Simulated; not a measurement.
# PdMn3N, a composed functional: a self-consistent calculation at fixed positions

Program: an electronic-structure code (development build), plane waves with its own PAW datasets. The cell is strained, with displaced atoms. It was generated, and needn't be a real material.

## Input

Lengths are in Å, energies in eV and positions fractional. Keys for the starting density, mixing and convergence are left out.

```yaml
crystal:
  lattice:
    - [3.881208, -0.034327, -0.024722]
    - [-0.034327, 4.059928, 0.011901]
    - [-0.024722, 0.011901, 4.028896]
  atoms:
    - { symbol: Pd, position: [0.014381, 0.996755, 0.995761], spin: 1.0 }
    - { symbol: Mn, position: [0.002421, 0.491794, 0.502169], spin: -4.5 }
    - { symbol: Mn, position: [0.493189, 0.997689, 0.493222], spin: 4.5 }
    - { symbol: Mn, position: [0.498701, 0.515775, 0.014689], spin: -4.5 }
    - { symbol: "N", position: [0.491775, 0.470685, 0.512026] }
kpoints:
  mp_grid: { grid: [5, 5, 5], shift: [0, 0, 0] }
magnetization:
  spin_polarized: true
scf:
  occupations: { method: fermi_dirac }
hamiltonian:
  pseudopotentials: { kind: paw }
  xc: { preset: r2scan0, exx: 0.227 }
basis:
  ecutwfc: 500
```

## Result

- Free energy: -19080.0017 eV per cell, -3816.0003 eV per atom (its zero depends on the PAW datasets)
- Energy extrapolated to zero smearing: -19079.9946 eV per cell
- Valence electrons: 68
- k-points at the start of the run: 63
- Spin: collinear
- Total spin moment of the cell: about -4.2 μB

Electrons near each atom are the smooth valence density's integral over a sphere (radii in Å: Pd 1.40, Mn 1.40, N 1.02). The spheres may overlap, only waves up to 11 Å⁻¹ are summed, and the values aren't ionic charges. The spin moments are the program's own, from other spheres that don't overlap.

| Atom | Electrons | Spin moment, μB |
|---|---|---|
| Pd 1 | 17.48 | -0.11 |
| Mn 2 | 14.74 | -3.54 |
| Mn 3 | 14.59 | 3.59 |
| Mn 4 | 14.53 | -3.73 |
| N 5 | 5.22 | 0.04 |

Long-wave Fourier components of the smooth valence density, as its integral over the cell times exp(-iG·r), in electrons:

| h k l | d, Å | Re | Im |
|---|---|---|---|
| 0 1 0 | 4.059 | -1.74 | 0.29 |
| 0 0 1 | 4.029 | -1.96 | -0.77 |
| 1 0 0 | 3.881 | -1.97 | -2.25 |
| 0 1 1 | 2.868 | 4.71 | 2.63 |
| 0 1 -1 | 2.851 | 4.38 | 1.81 |
| 1 -1 0 | 2.829 | 4.32 | -0.23 |
| 1 0 -1 | 2.812 | 4.35 | -1.85 |
| 1 1 0 | 2.781 | 4.21 | -1.81 |
| 1 0 1 | 2.778 | 4.31 | 1.18 |
| 1 -1 -1 | 2.330 | 32.0 | 0.04 |
| 1 -1 1 | 2.301 | 31.9 | -0.16 |
| 1 1 -1 | 2.294 | 31.9 | -1.11 |
| 1 1 1 | 2.284 | 31.6 | -1.32 |
| 0 2 0 | 2.030 | 32.3 | 0.60 |

This state isn't known to be the ground state.
